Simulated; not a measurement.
# Mn2N2Zn, PBE +U: a self-consistent calculation at fixed positions

Program: an electronic-structure code (development build), plane waves with its own PAW datasets. The cell is a known structure type with other elements put in, then strained and with its atoms displaced. It was generated, and needn't be a real material.

## Input

Lengths are in Å, energies in eV and positions fractional. Keys for the starting density, mixing and convergence are left out.

```yaml
crystal:
  lattice:
    - [3.520995, -0.002715, -0.001265]
    - [-1.762849, 3.041782, -0.005217]
    - [-0.002028, -0.01083, 5.641809]
  atoms:
    - { symbol: Mn, position: [0.279942, 0.59247, 0.388568], spin: 4.5, spin_axis: [0.44702, -0.00206, 0.89452] }
    - { symbol: Mn, position: [0.672999, 0.319832, 0.591402], spin: 4.5, spin_axis: [0.44741, 0.00137, -0.89433] }
    - { symbol: "N", position: [0.312475, 0.604276, 0.724695] }
    - { symbol: "N", position: [0.685352, 0.349134, 0.262725] }
    - { symbol: Zn, position: [0.984749, 0.019243, 0.949008] }
kpoints:
  mp_grid: { grid: [6, 6, 3], shift: [0.5, 0.5, 0.0] }
magnetization:
  noncollinear: true
  spin_orbit: false
scf:
  occupations: { method: gaussian, width: 0.0409 }
hamiltonian:
  pseudopotentials: { kind: paw }
  xc: pbe
  hubbard:
    sites: [{ species: Mn, l: d, u_eff: 2.5 }]
    projectors: all-electron-ortho-atomic
basis:
  ecutwfc: 420
```

## Result

- Free energy: -11879.9837 eV per cell, -2375.9967 eV per atom (its zero depends on the PAW datasets)
- Energy extrapolated to zero smearing: -11879.9835 eV per cell
- Valence electrons: 52
- k-points at the start of the run: 108
- Spin: spinor wavefunctions
- Total spin moment of the cell: about (0.0, 0.0, 0.0) μB

Electrons near each atom are the smooth valence density's integral over a sphere (radii in Å: Mn 1.40, N 1.02, Zn 1.40). The spheres may overlap, only waves up to 11 Å⁻¹ are summed, and the values aren't ionic charges. The spin moments are the program's own, under a smooth weight round each atom that overlaps its neighbours', so an atom can show some of a neighbour's spin and they needn't add up to the total.

| Atom | Electrons | Spin moment (x, y, z), μB |
|---|---|---|
| Mn 1 | 15.22 | 0.00, -0.01, 3.30 |
| Mn 2 | 15.26 | 0.00, 0.01, -3.27 |
| N 3 | 4.87 | 0.00, 0.00, -0.12 |
| N 4 | 4.87 | 0.00, 0.00, 0.10 |
| Zn 5 | 10.97 | 0.00, 0.00, -0.02 |

Eigenvalues of the Hubbard occupation matrices (spin and orbital together):

- Mn 1 3d: 0.12 0.13 0.15 0.23 0.26 0.89 0.92 0.94 0.95 0.96
- Mn 2 3d: 0.11 0.12 0.18 0.24 0.28 0.90 0.91 0.94 0.95 0.96

Long-wave Fourier components of the smooth valence density, as its integral over the cell times exp(-iG·r), in electrons:

| h k l | d, Å | Re | Im |
|---|---|---|---|
| 0 0 1 | 5.642 | -12.3 | 1.92 |
| 1 -1 0 | 3.049 | -4.80 | 3.51 |
| 1 0 0 | 3.045 | -1.11 | -0.20 |
| 0 1 0 | 3.040 | -9.64 | -5.49 |
| 0 0 2 | 2.821 | 6.10 | 5.11 |
| 1 -1 1 | 2.684 | 19.0 | 3.44 |
| 1 0 -1 | 2.683 | 18.1 | -0.24 |
| 1 -1 -1 | 2.681 | 11.5 | -1.44 |
| 0 1 -1 | 2.681 | 13.5 | -2.51 |
| 1 0 1 | 2.677 | 7.55 | 2.25 |
| 0 1 1 | 2.672 | 21.6 | 7.09 |
| 1 0 -2 | 2.072 | -7.35 | -3.99 |
| 1 -1 2 | 2.072 | -8.34 | 4.89 |
| 0 1 -2 | 2.072 | 15.1 | -3.22 |

This state isn't known to be the ground state.
